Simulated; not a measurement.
# Se4Ti, r2SCAN: a self-consistent calculation at fixed positions

Program: an electronic-structure code (development build), plane waves with its own PAW datasets. The cell is a crystal's, with a point defect. It was generated, and needn't be a real material.

## Input

Lengths are in Å, energies in eV and positions fractional. Keys for the starting density, mixing and convergence are left out.

```yaml
crystal:
  lattice:
    - [5.273801, 3.058367, 0.130129]
    - [-1.682145, 2.927097, -0.009784]
    - [3.596237, 0.114816, 5.934037]
  atoms:
    - { symbol: Se, position: [0.056717, 0.661185, 0.258334] }
    - { symbol: Se, position: [0.530597, 0.090973, 0.217026] }
    - { symbol: Se, position: [0.441942, 0.960556, 0.761241] }
    - { symbol: Se, position: [0.953886, 0.405922, 0.715187] }
    - { symbol: Ti, position: [0.044127, 0.941551, 0.975018] }
kpoints:
  mp_grid: { grid: [4, 6, 3], shift: [0.5, 0.5, 0.0] }
magnetization:
  spin_polarized: false
scf:
  occupations: { method: fermi_dirac, width: 0.0844 }
  lower_state_search: "off"
hamiltonian:
  pseudopotentials: { kind: paw }
  xc: r2scan
basis:
  ecutwfc: 500
```

## Result

- Free energy: -24417.2744 eV per cell, -4883.4549 eV per atom (its zero depends on the PAW datasets)
- Energy extrapolated to zero smearing: -24417.2132 eV per cell
- Valence electrons: 76
- k-points at the start of the run: 36
- Spin: not polarised

Electrons near each atom are the smooth valence density's integral over a sphere (radii in Å: Se 1.40, Ti 1.40). The spheres may overlap, only waves up to 11 Å⁻¹ are summed, and the values aren't ionic charges.

| Atom | Electrons |
|---|---|
| Se 1 | 14.91 |
| Se 2 | 14.63 |
| Se 3 | 14.98 |
| Se 4 | 14.82 |
| Ti 5 | 11.19 |

Long-wave Fourier components of the smooth valence density, as its integral over the cell times exp(-iG·r), in electrons:

| h k l | d, Å | Re | Im |
|---|---|---|---|
| 0 0 1 | 5.860 | 10.2 | 1.58 |
| 1 0 1 | 5.503 | 1.41 | -1.26 |
| 1 0 0 | 5.313 | 9.25 | -5.92 |
| 1 0 2 | 3.355 | 11.3 | 2.84 |
| 0 1 -1 | 3.249 | 5.63 | 2.97 |
| 0 1 0 | 3.239 | 12.3 | 2.78 |
| 1 0 -1 | 3.226 | 1.91 | -3.89 |
| 2 0 1 | 3.046 | -17.3 | -5.25 |
| 1 1 0 | 2.958 | -18.4 | 4.12 |
| 1 -1 1 | 2.948 | -6.03 | -7.12 |
| 0 0 2 | 2.930 | -33.9 | -3.96 |
| 2 0 2 | 2.752 | -24.6 | -8.86 |
| 1 -1 2 | 2.661 | 41.5 | 11.3 |
| 1 1 1 | 2.658 | 35.4 | -1.56 |

This state isn't known to be the ground state.
